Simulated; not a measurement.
# Rb4F6Tb2, a composed functional: a self-consistent calculation at fixed positions

Program: an electronic-structure code (development build), plane waves with its own PAW datasets. The cell is a known structure type with other elements put in, at an estimated volume. It was generated, and needn't be a real material.

## Input

Lengths are in Å, energies in eV and positions fractional. Keys for the starting density, mixing and convergence are left out.

```yaml
crystal:
  lattice:
    - [5.582813, 3.781576, 0.0]
    - [5.582813, -3.781576, 0.0]
    - [0.0, 0.0, -6.241902]
  atoms:
    - { symbol: Rb, position: [0.477, 0.195, 0.75] }
    - { symbol: Rb, position: [0.523, 0.805, 0.25] }
    - { symbol: Rb, position: [0.805, 0.523, 0.75] }
    - { symbol: Rb, position: [0.195, 0.477, 0.25] }
    - { symbol: F, position: [0.36, 0.64, 0.85] }
    - { symbol: F, position: [0.64, 0.36, 0.35] }
    - { symbol: F, position: [0.133, 0.133, 0.0] }
    - { symbol: F, position: [0.867, 0.867, 0.5] }
    - { symbol: F, position: [0.867, 0.867, 0.0] }
    - { symbol: F, position: [0.133, 0.133, 0.5] }
    - { symbol: Tb, position: [0.094, 0.906, 0.75] }
    - { symbol: Tb, position: [0.906, 0.094, 0.25] }
kpoints:
  mp_grid: { grid: [3, 3, 3], shift: [0.5, 0.5, 0.0] }
magnetization:
  spin_polarized: false
scf:
  occupations: { method: fermi_dirac }
  lower_state_search: standard
hamiltonian:
  pseudopotentials: { kind: paw }
  xc: { exchange: r2scan, correlation: pbe }
basis:
  ecutwfc: 500
```

## Result

- Free energy: -37883.2786 eV per cell, -3156.9399 eV per atom (its zero depends on the PAW datasets)
- Energy extrapolated to zero smearing: -37883.1064 eV per cell
- Valence electrons: 116
- k-points at the start of the run: 8
- Spin: not polarised

Electrons near each atom are the smooth valence density's integral over a sphere (radii in Å: Rb 1.40, F 0.96, Tb 1.40). The spheres may overlap, only waves up to 11 Å⁻¹ are summed, and the values aren't ionic charges.

| Atom | Electrons |
|---|---|
| Rb 1 | 7.49 |
| Rb 2 | 7.49 |
| Rb 3 | 7.49 |
| Rb 4 | 7.49 |
| F 5 | 6.76 |
| F 6 | 6.76 |
| F 7 | 6.78 |
| F 8 | 6.78 |
| F 9 | 6.78 |
| F 10 | 6.78 |
| Tb 11 | 17.05 |
| Tb 12 | 17.05 |

Long-wave Fourier components of the smooth valence density, as its integral over the cell times exp(-iG·r), in electrons:

| h k l | d, Å | Re | Im |
|---|---|---|---|
| 0 1 0 | 6.262 | 27.3 | 0.00 |
| 1 0 0 | 6.262 | 27.3 | 0.00 |
| 1 1 0 | 5.583 | 29.9 | 0.00 |
| 0 1 1 | 4.421 | -14.6 | 5.51 |
| 0 1 -1 | 4.421 | 14.6 | 5.51 |
| 1 0 1 | 4.421 | 14.6 | -5.51 |
| 1 0 -1 | 4.421 | -14.6 | -5.51 |
| 1 -1 0 | 3.782 | 28.0 | 0.00 |
| 1 2 0 | 3.339 | 6.65 | 0.00 |
| 2 1 0 | 3.339 | 6.65 | 0.00 |
| 1 -1 1 | 3.234 | 31.4 | 6.68 |
| 1 -1 -1 | 3.234 | -31.4 | 6.68 |
| 0 2 0 | 3.131 | 6.25 | 0.00 |
| 2 0 0 | 3.131 | 6.25 | 0.00 |

This state isn't known to be the ground state.
